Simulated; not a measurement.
# NiMn3N, LC-ωPBE: a self-consistent calculation at fixed positions

Program: an electronic-structure code (development build), plane waves with its own PAW datasets. The cell matches entry 1009044 of the Crystallography Open Database, at 1.013 times its volume per atom.

## Input

Lengths are in Å, energies in eV and positions fractional. Keys for the starting density, mixing and convergence are left out.

```yaml
crystal:
  lattice:
    - [3.903146, 0.0, 0.0]
    - [0.0, 3.903146, 0.0]
    - [0.0, 0.0, 3.903146]
  atoms:
    - { symbol: Ni, position: [0.0, 0.0, 0.0], spin: 2.0 }
    - { symbol: Mn, position: [0.0, 0.5, 0.5], spin: 4.5 }
    - { symbol: Mn, position: [0.5, 0.0, 0.5], spin: 4.5 }
    - { symbol: Mn, position: [0.5, 0.5, 0.0], spin: 4.5 }
    - { symbol: "N", position: [0.5, 0.5, 0.5], spin: 0.0 }
kpoints:
  mp_grid: { grid: [5, 5, 5], shift: [0, 0, 0] }
magnetization:
  spin_polarized: true
scf:
  occupations: { method: fermi_dirac }
hamiltonian:
  pseudopotentials: { kind: paw }
  xc: lc_wpbe
basis:
  ecutwfc: 420
```

## Result

- Free energy: -17921.8900 eV per cell, -3584.3780 eV per atom (its zero depends on the PAW datasets)
- Energy extrapolated to zero smearing: -17921.8900 eV per cell
- Valence electrons: 68
- k-points at the start of the run: 10
- Spin: collinear
- Total spin moment of the cell: about 12.0 μB

Electrons near each atom are the smooth valence density's integral over a sphere (radii in Å: Ni 1.38, Mn 1.40, N 1.02). The spheres may overlap, only waves up to 11 Å⁻¹ are summed, and the values aren't ionic charges. The spin moments are the program's own, from other spheres that don't overlap.

| Atom | Electrons | Spin moment, μB |
|---|---|---|
| Ni 1 | 17.51 | 0.94 |
| Mn 2 | 14.81 | 3.32 |
| Mn 3 | 14.80 | 3.38 |
| Mn 4 | 14.79 | 3.40 |
| N 5 | 5.29 | -0.10 |

Long-wave Fourier components of the smooth valence density, as its integral over the cell times exp(-iG·r), in electrons:

| h k l | d, Å | Re | Im |
|---|---|---|---|
| 0 0 1 | 3.903 | -0.67 | 0.00 |
| 0 1 0 | 3.903 | -0.65 | 0.00 |
| 1 0 0 | 3.903 | -0.67 | 0.00 |
| 0 1 1 | 2.760 | 6.38 | 0.00 |
| 0 1 -1 | 2.760 | 6.38 | 0.00 |
| 1 0 1 | 2.760 | 6.31 | 0.00 |
| 1 0 -1 | 2.760 | 6.31 | 0.00 |
| 1 1 0 | 2.760 | 6.31 | 0.00 |
| 1 -1 0 | 2.760 | 6.31 | 0.00 |
| 1 1 1 | 2.253 | 34.0 | 0.00 |
| 1 1 -1 | 2.253 | 34.0 | 0.00 |
| 1 -1 1 | 2.253 | 34.0 | 0.00 |
| 1 -1 -1 | 2.253 | 34.0 | 0.00 |
| 0 0 2 | 1.952 | 34.2 | 0.00 |

This state isn't known to be the ground state.
